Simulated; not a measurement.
# ReTi, HSE06: a self-consistent calculation at fixed positions

Program: an electronic-structure code (development build), plane waves with its own PAW datasets. The cell is strained, with displaced atoms. It was generated, and needn't be a real material.

## Input

Lengths are in Å, energies in eV and positions fractional. Keys for the starting density, mixing and convergence are left out.

```yaml
crystal:
  lattice:
    - [3.216766, 0.108534, 0.027534]
    - [0.108534, 3.208836, 0.057241]
    - [0.027534, 0.057241, 3.142426]
  atoms:
    - { symbol: Re, position: [0.00159, 0.038352, 0.88172] }
    - { symbol: Ti, position: [0.511809, 0.543846, 0.376689] }
kpoints:
  mp_grid: { grid: [4, 4, 4], shift: [0, 0, 0] }
magnetization:
  spin_polarized: false
scf:
  occupations: { method: fermi_dirac }
hamiltonian:
  pseudopotentials: { kind: paw }
  xc: hse06
basis:
  ecutwfc: 420
```

## Result

The hybrid ran on the mesh above. Its free energy and density were then corrected to a 6×6×6 mesh, by adding the change that a PBE run showed between the two meshes.

- Free energy: -13368.8663 eV per cell, -6684.4332 eV per atom (its zero depends on the PAW datasets)
- Valence electrons: 27
- k-points at the start of the run: 36
- Spin: not polarised

Electrons near each atom are the smooth valence density's integral over a sphere (radii in Å: Re 1.40, Ti 1.40). The spheres may overlap, only waves up to 11 Å⁻¹ are summed, and the values aren't ionic charges.

| Atom | Electrons |
|---|---|
| Re 1 | 13.63 |
| Ti 2 | 11.09 |

Long-wave Fourier components of the smooth valence density, as its integral over the cell times exp(-iG·r), in electrons:

| h k l | d, Å | Re | Im |
|---|---|---|---|
| 1 0 0 | 3.211 | 1.19 | 0.49 |
| 0 1 0 | 3.202 | 1.20 | -0.02 |
| 0 0 1 | 3.141 | 0.98 | 0.57 |
| 1 1 0 | 2.347 | 11.2 | -3.44 |
| 0 1 1 | 2.283 | 9.84 | 5.38 |
| 1 0 1 | 2.263 | 8.34 | 7.28 |
| 1 0 -1 | 2.228 | 7.51 | -7.74 |
| 0 1 -1 | 2.204 | 5.58 | -9.03 |
| 1 -1 0 | 2.195 | 10.3 | 2.26 |
| 1 1 1 | 1.915 | -0.46 | 0.10 |
| 1 1 -1 | 1.848 | 0.23 | 0.65 |
| 1 -1 -1 | 1.811 | -0.31 | 0.46 |
| 1 -1 1 | 1.788 | -0.29 | -0.44 |
| 2 0 0 | 1.605 | 6.03 | -0.55 |

This state isn't known to be the ground state.
